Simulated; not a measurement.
# Ag3SeCd, a composed functional: a self-consistent calculation at fixed positions

Program: an electronic-structure code (development build), plane waves with its own PAW datasets. The cell is a known structure type with other elements put in, at an estimated volume. It was generated, and needn't be a real material.

## Input

Lengths are in Å, energies in eV and positions fractional. Keys for the starting density, mixing and convergence are left out.

```yaml
crystal:
  lattice:
    - [4.718472, 0.0, 0.0]
    - [0.0, 4.718472, 0.0]
    - [0.0, 0.0, 4.718472]
  atoms:
    - { symbol: Ag, position: [0.5, 0.5, 0.0] }
    - { symbol: Ag, position: [0.0, 0.5, 0.5] }
    - { symbol: Ag, position: [0.5, 0.0, 0.5] }
    - { symbol: Se, position: [0.5, 0.5, 0.5] }
    - { symbol: Cd, position: [0.0, 0.0, 0.0] }
kpoints:
  mp_grid: { grid: [2, 2, 2], shift: [0, 0, 0] }
magnetization:
  spin_polarized: false
scf:
  occupations: { method: fermi_dirac, width: 0.0148 }
hamiltonian:
  pseudopotentials: { kind: paw }
  xc:
    exchange: pbe
    correlation: pbe
    exx: { coeff: 0.272, omega: 0.241 }
basis:
  ecutwfc: 420
```

## Result

The hybrid ran on the mesh above. Its free energy and density were then corrected to a 4×4×4 mesh, by adding the change that a PBE run showed between the two meshes.

- Free energy: -36509.0922 eV per cell, -7301.8184 eV per atom (its zero depends on the PAW datasets)
- Valence electrons: 93
- k-points at the start of the run: 4
- Spin: not polarised

Electrons near each atom are the smooth valence density's integral over a sphere (radii in Å: Ag 1.40, Se 1.40, Cd 1.40). The spheres may overlap, only waves up to 11 Å⁻¹ are summed, and the values aren't ionic charges.

| Atom | Electrons |
|---|---|
| Ag 1 | 18.22 |
| Ag 2 | 18.22 |
| Ag 3 | 18.22 |
| Se 4 | 15.83 |
| Cd 5 | 18.64 |

Long-wave Fourier components of the smooth valence density, as its integral over the cell times exp(-iG·r), in electrons:

| h k l | d, Å | Re | Im |
|---|---|---|---|
| 0 0 1 | 4.718 | -12.5 | 0.00 |
| 0 1 0 | 4.718 | -12.5 | 0.00 |
| 1 0 0 | 4.718 | -12.5 | 0.00 |
| 0 1 1 | 3.337 | 12.4 | 0.00 |
| 0 1 -1 | 3.337 | 12.4 | 0.00 |
| 1 0 1 | 3.337 | 12.4 | 0.00 |
| 1 0 -1 | 3.337 | 12.4 | 0.00 |
| 1 1 0 | 3.337 | 12.4 | 0.00 |
| 1 -1 0 | 3.337 | 12.4 | 0.00 |
| 1 1 1 | 2.724 | 37.5 | 0.00 |
| 1 1 -1 | 2.724 | 37.5 | 0.00 |
| 1 -1 1 | 2.724 | 37.5 | 0.00 |
| 1 -1 -1 | 2.724 | 37.5 | 0.00 |
| 0 0 2 | 2.359 | 51.0 | 0.00 |

This state isn't known to be the ground state.
